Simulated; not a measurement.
# HPt, PBE: a self-consistent calculation at fixed positions

Program: an electronic-structure code (development build), plane waves with its own PAW datasets. The cell is a known structure type with other elements put in, at an estimated volume. It was generated, and needn't be a real material.

## Input

Lengths are in Å, energies in eV and positions fractional. Keys for the starting density, mixing and convergence are left out.

```yaml
crystal:
  lattice:
    - [0.0, 2.060513, 2.060513]
    - [2.060513, 0.0, 2.060513]
    - [2.060513, 2.060513, 0.0]
  atoms:
    - { symbol: H, position: [0.0, 0.0, 0.0] }
    - { symbol: Pt, position: [0.5, 0.5, 0.5] }
kpoints:
  mp_grid: { grid: [7, 7, 7], shift: [0.0, 0.0, 0.0] }
magnetization:
  spin_polarized: false
scf:
  occupations: { method: gaussian, width: 0.0784 }
  lower_state_search: "off"
hamiltonian:
  pseudopotentials: { kind: paw }
  xc: pbe
basis:
  ecutwfc: 420
```

## Result

- Free energy: -12538.3327 eV per cell, -6269.1663 eV per atom (its zero depends on the PAW datasets)
- Energy extrapolated to zero smearing: -12538.3316 eV per cell
- Valence electrons: 19
- k-points at the start of the run: 20
- Spin: not polarised

Electrons near each atom are the smooth valence density's integral over a sphere (radii in Å: H 0.66, Pt 1.40). The spheres may overlap, only waves up to 11 Å⁻¹ are summed, and the values aren't ionic charges.

| Atom | Electrons |
|---|---|
| H 1 | 0.60 |
| Pt 2 | 17.10 |

Long-wave Fourier components of the smooth valence density, as the integral over the cell of the density times exp(-iG·r), in electrons:

| h k l | d, Å | Re | Im |
|---|---|---|---|
| 0 0 1 | 2.379 | -7.91 | 0.00 |
| 0 1 0 | 2.379 | -7.91 | 0.00 |
| 1 0 0 | 2.379 | -7.91 | 0.00 |
| 1 1 1 | 2.379 | -7.91 | 0.00 |
| 0 1 1 | 2.061 | 7.10 | 0.00 |
| 1 0 1 | 2.061 | 7.10 | 0.00 |
| 1 1 0 | 2.061 | 7.10 | 0.00 |
| 0 1 -1 | 1.457 | 3.26 | 0.00 |
| 1 0 -1 | 1.457 | 3.26 | 0.00 |
| 1 1 2 | 1.457 | 3.26 | 0.00 |
| 1 2 1 | 1.457 | 3.26 | 0.00 |
| 1 -1 0 | 1.457 | 3.26 | 0.00 |
| 2 1 1 | 1.457 | 3.26 | 0.00 |
| 0 1 2 | 1.242 | -1.60 | 0.00 |

This state isn't known to be the ground state.
